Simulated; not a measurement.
# Mg12Ni12Ge12, r2SCAN: a self-consistent calculation at fixed positions

Program: an electronic-structure code (development build), plane waves with its own PAW datasets. The cell is a slab in vacuum. It was generated, and needn't be a real material.

## Input

Lengths are in Å, energies in eV and positions fractional. Keys for the starting density, mixing and convergence are left out.

```yaml
crystal:
  lattice:
    - [9.597401, 0.0, 0.0]
    - [-0.050554, 4.096888, 0.0]
    - [0.0, 0.0, 29.90915279]
  atoms:
    - { symbol: Mg, position: [0.60959, 0.278188, 0.29303315] }
    - { symbol: Mg, position: [0.16554, 0.244578, 0.45375753] }
    - { symbol: Mg, position: [0.736928, 0.254969, 0.60493116] }
    - { symbol: Mg, position: [0.109224, 0.780969, 0.28983659] }
    - { symbol: Mg, position: [0.683393, 0.804075, 0.44920995] }
    - { symbol: Mg, position: [0.224998, 0.755084, 0.59971759] }
    - { symbol: Mg, position: [0.460022, 0.259145, 0.39619042] }
    - { symbol: Mg, position: [0.039891, 0.24718, 0.54707744] }
    - { symbol: Mg, position: [0.601847, 0.27976, 0.70093819] }
    - { symbol: Mg, position: [0.966206, 0.754603, 0.39343039] }
    - { symbol: Mg, position: [0.526338, 0.750485, 0.55032701] }
    - { symbol: Mg, position: [0.083603, 0.765875, 0.7118963] }
    - { symbol: Ni, position: [0.179793, 0.242269, 0.35225198] }
    - { symbol: Ni, position: [0.743921, 0.295859, 0.51749577] }
    - { symbol: Ni, position: [0.321271, 0.241043, 0.67302315] }
    - { symbol: Ni, position: [0.833145, 0.75883, 0.309204] }
    - { symbol: Ni, position: [0.40474, 0.754021, 0.46261994] }
    - { symbol: Ni, position: [0.959342, 0.797967, 0.6268631] }
    - { symbol: Ni, position: [0.765631, 0.279278, 0.38227183] }
    - { symbol: Ni, position: [0.3291, 0.257062, 0.53658486] }
    - { symbol: Ni, position: [0.880713, 0.258474, 0.68626582] }
    - { symbol: Ni, position: [0.385939, 0.773159, 0.32518267] }
    - { symbol: Ni, position: [0.969269, 0.723897, 0.48504723] }
    - { symbol: Ni, position: [0.524723, 0.791028, 0.64825746] }
    - { symbol: Ge, position: [0.939579, 0.254206, 0.32695034] }
    - { symbol: Ge, position: [0.524168, 0.263283, 0.48686875] }
    - { symbol: Ge, position: [0.085799, 0.252725, 0.63946546] }
    - { symbol: Ge, position: [0.275056, 0.771468, 0.39592452] }
    - { symbol: Ge, position: [0.822218, 0.737816, 0.55382178] }
    - { symbol: Ge, position: [0.403127, 0.815293, 0.71580606] }
    - { symbol: Ge, position: [0.303002, 0.262429, 0.28419394] }
    - { symbol: Ge, position: [0.853517, 0.285368, 0.45137191] }
    - { symbol: Ge, position: [0.432165, 0.27088, 0.60662014] }
    - { symbol: Ge, position: [0.619343, 0.726145, 0.35436838] }
    - { symbol: Ge, position: [0.197653, 0.825532, 0.51278666] }
    - { symbol: Ge, position: [0.746729, 0.815423, 0.67471876] }
kpoints:
  mp_grid: { grid: [2, 5, 1], shift: [0.5, 0.5, 0.0] }
magnetization:
  spin_polarized: false
scf:
  occupations: { method: fermi_dirac }
  lower_state_search: "off"
hamiltonian:
  pseudopotentials: { kind: paw }
  xc: r2scan
efield:
  axis: 3
  dipole_correction: true
  amplitude: -0.022
basis:
  ecutwfc: 500
```

## Result

- Free energy: -144898.9556 eV per cell, -4024.9710 eV per atom (its zero depends on the PAW datasets)
- Energy extrapolated to zero smearing: -144898.6829 eV per cell
- Valence electrons: 504
- k-points at the start of the run: 5
- Spin: not polarised

Electrons near each atom are the smooth valence density's integral over a sphere (radii in Å: Mg 1.40, Ni 1.38, Ge 1.40). The spheres may overlap, only waves up to 11 Å⁻¹ are summed, and the values aren't ionic charges.

| Atom | Electrons |
|---|---|
| Mg 1 | 8.79 |
| Mg 2 | 8.98 |
| Mg 3 | 9.01 |
| Mg 4 | 8.88 |
| Mg 5 | 9.07 |
| Mg 6 | 9.04 |
| Mg 7 | 8.97 |
| Mg 8 | 9.00 |
| Mg 9 | 9.07 |
| Mg 10 | 8.92 |
| Mg 11 | 8.95 |
| Mg 12 | 8.67 |
| Ni 13 | 17.68 |
| Ni 14 | 18.00 |
| Ni 15 | 17.70 |
| Ni 16 | 17.66 |
| Ni 17 | 17.79 |
| Ni 18 | 17.80 |
| Ni 19 | 17.80 |
| Ni 20 | 17.87 |
| Ni 21 | 17.67 |
| Ni 22 | 17.65 |
| Ni 23 | 17.78 |
| Ni 24 | 17.85 |
| Ge 25 | 13.19 |
| Ge 26 | 13.25 |
| Ge 27 | 13.23 |
| Ge 28 | 13.15 |
| Ge 29 | 13.20 |
| Ge 30 | 12.95 |
| Ge 31 | 12.96 |
| Ge 32 | 13.40 |
| Ge 33 | 13.24 |
| Ge 34 | 13.11 |
| Ge 35 | 13.33 |
| Ge 36 | 13.29 |

Long-wave Fourier components of the smooth valence density, as the integral over the cell of the density times exp(-iG·r), in electrons:

| h k l | d, Å | Re | Im |
|---|---|---|---|
| 0 0 1 | 29.909 | -340 | 0.66 |
| 0 0 2 | 14.955 | 29.5 | -2.50 |
| 0 0 3 | 9.970 | 118 | 2.80 |
| 1 0 0 | 9.597 | -5.28 | -1.95 |
| 1 0 1 | 9.138 | -2.63 | -9.50 |
| 1 0 -1 | 9.138 | 6.62 | 3.38 |
| 1 0 2 | 8.077 | 1.90 | 9.33 |
| 1 0 -2 | 8.077 | 1.13 | 4.86 |
| 0 0 4 | 7.477 | -29.1 | 0.98 |
| 1 0 3 | 6.914 | 10.4 | 7.83 |
| 1 0 -3 | 6.914 | -6.67 | -6.49 |
| 0 0 5 | 5.982 | -100 | -5.32 |
| 1 0 4 | 5.898 | -17.0 | -15.4 |
| 1 0 -4 | 5.898 | 4.67 | 1.04 |

This state isn't known to be the ground state. Spin polarisation was switched off, and a magnetic state may lie much lower.
